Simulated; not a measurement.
# Bi2O4HoBr, LDA: a self-consistent calculation at fixed positions

Program: an electronic-structure code (development build), plane waves with its own PAW datasets. The cell is strained, with displaced atoms. It was generated, and needn't be a real material.

## Input

Lengths are in Å, energies in eV and positions fractional. Keys for the starting density, mixing and convergence are left out.

```yaml
crystal:
  lattice:
    - [3.760387, -0.09002, -0.010648]
    - [-0.09002, 4.097173, -0.138616]
    - [-0.025182, -0.327837, 9.609202]
  atoms:
    - { symbol: Bi, position: [0.49365, 0.509198, 0.729876] }
    - { symbol: Bi, position: [0.492121, 0.500746, 0.266588] }
    - { symbol: O, position: [0.496471, 0.001249, 0.84401] }
    - { symbol: O, position: [0.002241, 0.502333, 0.841763] }
    - { symbol: O, position: [0.510694, 0.000433, 0.149646] }
    - { symbol: O, position: [0.004674, 0.500075, 0.151624] }
    - { symbol: Ho, position: [0.983866, 0.001518, 0.003311] }
    - { symbol: Br, position: [0.994503, 0.006355, 0.494554] }
kpoints:
  mp_grid: { grid: [5, 5, 2], shift: [0.0, 0.5, 0.5] }
magnetization:
  spin_polarized: false
scf:
  occupations: { method: fermi_dirac }
  lower_state_search: "off"
hamiltonian:
  pseudopotentials: { kind: paw }
  xc: lda
basis:
  ecutwfc: 420
```

## Result

- Free energy: -40188.5203 eV per cell, -5023.5650 eV per atom (its zero depends on the PAW datasets)
- Energy extrapolated to zero smearing: -40188.1447 eV per cell
- Valence electrons: 82
- k-points at the start of the run: 25
- Spin: not polarised

Electrons near each atom are the smooth valence density's integral over a sphere (radii in Å: Bi 1.40, O 0.95, Ho 1.40, Br 1.40). The spheres may overlap, only waves up to 11 Å⁻¹ are summed, and the values aren't ionic charges.

| Atom | Electrons |
|---|---|
| Bi 1 | 12.75 |
| Bi 2 | 12.73 |
| O 3 | 5.59 |
| O 4 | 5.64 |
| O 5 | 5.61 |
| O 6 | 5.65 |
| Ho 7 | 18.87 |
| Br 8 | 6.01 |

Long-wave Fourier components of the smooth valence density, as its integral over the cell times exp(-iG·r), in electrons:

| h k l | d, Å | Re | Im |
|---|---|---|---|
| 0 0 1 | 9.592 | 23.5 | -0.38 |
| 0 0 2 | 4.796 | -7.31 | -1.15 |
| 0 1 0 | 4.087 | 0.34 | 0.32 |
| 0 1 -1 | 3.856 | 14.5 | 0.39 |
| 1 0 0 | 3.757 | 0.37 | 0.86 |
| 0 1 1 | 3.671 | 13.2 | -0.47 |
| 1 0 -1 | 3.508 | 13.0 | 1.89 |
| 1 0 1 | 3.489 | 13.5 | 1.05 |
| 0 1 -2 | 3.221 | 33.9 | -0.80 |
| 0 0 3 | 3.197 | -1.57 | -2.14 |
| 0 1 2 | 3.011 | 32.0 | -0.73 |
| 1 0 -2 | 2.969 | 30.6 | 2.15 |
| 1 0 2 | 2.947 | 31.1 | 2.07 |
| 1 -1 0 | 2.832 | 12.8 | 3.01 |

This state isn't known to be the ground state.
